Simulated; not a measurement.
# Na5Pb15, r2SCAN: a self-consistent calculation at fixed positions

Program: an electronic-structure code (development build), plane waves with its own PAW datasets. The cell is a slab in vacuum. It was generated, and needn't be a real material.

## Input

Lengths are in Å, energies in eV and positions fractional. Keys for the starting density, mixing and convergence are left out.

```yaml
crystal:
  lattice:
    - [4.769177, 0.0, 0.0]
    - [0.005349, 4.811423, 0.0]
    - [0.0, 0.0, 32.265174]
  atoms:
    - { symbol: Na, position: [0.093233, 0.945314, 0.040087] }
    - { symbol: Na, position: [0.115712, 0.90877, 0.174327] }
    - { symbol: Na, position: [0.124658, 0.946259, 0.311581] }
    - { symbol: Na, position: [0.052651, 0.903328, 0.475871] }
    - { symbol: Na, position: [0.079052, 0.841644, 0.628564] }
    - { symbol: Pb, position: [0.477958, 0.037622, 0.098774] }
    - { symbol: Pb, position: [0.476381, 0.02906, 0.258307] }
    - { symbol: Pb, position: [0.539493, 0.964997, 0.418306] }
    - { symbol: Pb, position: [0.551458, 0.887531, 0.54232] }
    - { symbol: Pb, position: [0.642508, 0.952955, 0.697173] }
    - { symbol: Pb, position: [0.507192, 0.483186, 0.028803] }
    - { symbol: Pb, position: [0.498889, 0.455284, 0.18772] }
    - { symbol: Pb, position: [0.539372, 0.40825, 0.308889] }
    - { symbol: Pb, position: [0.605822, 0.400232, 0.473594] }
    - { symbol: Pb, position: [0.587637, 0.4352, 0.629607] }
    - { symbol: Pb, position: [0.025726, 0.458435, 0.114134] }
    - { symbol: Pb, position: [0.015208, 0.381148, 0.243015] }
    - { symbol: Pb, position: [0.129364, 0.377382, 0.405259] }
    - { symbol: Pb, position: [0.073817, 0.29581, 0.560316] }
    - { symbol: Pb, position: [0.134559, 0.389858, 0.701536] }
kpoints:
  mp_grid: { grid: [4, 4, 1], shift: [0.5, 0.5, 0.0] }
magnetization:
  spin_polarized: false
scf:
  occupations: { method: fermi_dirac, width: 0.0465 }
  lower_state_search: "off"
hamiltonian:
  pseudopotentials: { kind: paw }
  xc: r2scan
basis:
  ecutwfc: 500
```

## Result

- Free energy: -186251.2414 eV per cell, -9312.5621 eV per atom (its zero depends on the PAW datasets)
- Energy extrapolated to zero smearing: -186251.1981 eV per cell
- Valence electrons: 255
- k-points at the start of the run: 8
- Spin: not polarised

Electrons near each atom are the smooth valence density's integral over a sphere (radii in Å: Na 1.40, Pb 1.40). The spheres may overlap, only waves up to 11 Å⁻¹ are summed, and the values aren't ionic charges.

| Atom | Electrons |
|---|---|
| Na 1 | 8.34 |
| Na 2 | 8.37 |
| Na 3 | 8.46 |
| Na 4 | 8.36 |
| Na 5 | 8.33 |
| Pb 6 | 12.11 |
| Pb 7 | 12.41 |
| Pb 8 | 12.16 |
| Pb 9 | 12.03 |
| Pb 10 | 12.00 |
| Pb 11 | 11.97 |
| Pb 12 | 12.11 |
| Pb 13 | 12.23 |
| Pb 14 | 12.14 |
| Pb 15 | 12.06 |
| Pb 16 | 12.05 |
| Pb 17 | 12.22 |
| Pb 18 | 12.06 |
| Pb 19 | 12.03 |
| Pb 20 | 11.98 |

Long-wave Fourier components of the smooth valence density, as the integral over the cell of the density times exp(-iG·r), in electrons:

| h k l | d, Å | Re | Im |
|---|---|---|---|
| 0 0 1 | 32.265 | -52.0 | -58.3 |
| 0 0 2 | 16.133 | 0.40 | -60.3 |
| 0 0 3 | 10.755 | 12.3 | -10.5 |
| 0 0 4 | 8.066 | 10.4 | 7.64 |
| 0 0 5 | 6.453 | -18.6 | -35.7 |
| 0 0 6 | 5.378 | -9.78 | -6.71 |
| 0 1 0 | 4.811 | -4.13 | -26.5 |
| 1 0 0 | 4.769 | -20.4 | -17.7 |
| 0 1 1 | 4.759 | -20.0 | 8.99 |
| 0 1 -1 | 4.759 | 6.85 | 5.30 |
| 1 0 1 | 4.718 | -13.1 | 1.88 |
| 1 0 -1 | 4.718 | 18.5 | -17.2 |
| 0 1 2 | 4.611 | 6.03 | 15.4 |
| 0 1 -2 | 4.611 | 3.52 | 3.47 |

This state isn't known to be the ground state.
